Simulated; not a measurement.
# Au2, r2SCAN: a self-consistent calculation at fixed positions

Program: an electronic-structure code (development build), plane waves with its own PAW datasets. The system is an isolated atom, molecule or cluster in a periodic box.

## Input

Lengths are in Å, energies in eV and positions fractional. Keys for the starting density, mixing and convergence are left out.

```yaml
crystal:
  lattice:
    - [10.276343, 0.0, 0.0]
    - [0.0, 12.409038, 0.0]
    - [0.0, 0.0, 11.92622]
  atoms:
    - { symbol: Au, position: [0.534467, 0.754073, 0.362769] }
    - { symbol: Au, position: [0.70757, 0.617508, 0.340747] }
kpoints:
  mp_grid: { grid: [1, 1, 1], shift: [0.0, 0.0, 0.0] }
magnetization:
  spin_polarized: false
scf:
  occupations: { method: fermi_dirac }
  lower_state_search: "off"
hamiltonian:
  pseudopotentials: { kind: paw }
  xc: r2scan
basis:
  ecutwfc: 500
```

## Result

- Free energy: -26322.5726 eV per cell, -13161.2863 eV per atom (its zero depends on the PAW datasets)
- Energy extrapolated to zero smearing: -26322.5725 eV per cell
- Valence electrons: 38
- k-points at the start of the run: 1
- Spin: not polarised

Electrons near each atom are the smooth valence density's integral over a sphere (radii in Å: Au 1.40). The spheres may overlap, only waves up to 11 Å⁻¹ are summed, and the values aren't ionic charges.

| Atom | Electrons |
|---|---|
| Au 1 | 17.73 |
| Au 2 | 17.73 |

Long-wave Fourier components of the smooth valence density, as its integral over the cell times exp(-iG·r), in electrons:

| h k l | d, Å | Re | Im |
|---|---|---|---|
| 0 1 0 | 12.409 | -13.2 | 30.9 |
| 0 0 1 | 11.926 | -21.8 | -29.4 |
| 1 0 0 | 10.276 | -22.6 | 21.5 |
| 0 1 1 | 8.599 | 30.5 | -7.33 |
| 0 1 -1 | 8.599 | -16.8 | -28.8 |
| 1 1 0 | 7.915 | -12.2 | -32.7 |
| 1 -1 0 | 7.915 | 18.5 | 7.98 |
| 1 0 1 | 7.785 | 30.8 | 5.33 |
| 1 0 -1 | 7.785 | -3.48 | -28.6 |
| 1 1 1 | 6.595 | -18.5 | 28.5 |
| 1 1 -1 | 6.595 | 32.1 | 9.33 |
| 1 -1 1 | 6.595 | -4.92 | -20.8 |
| 1 -1 -1 | 6.595 | -15.2 | 8.77 |
| 0 2 0 | 6.205 | -15.4 | -16.0 |

This state isn't known to be the ground state.
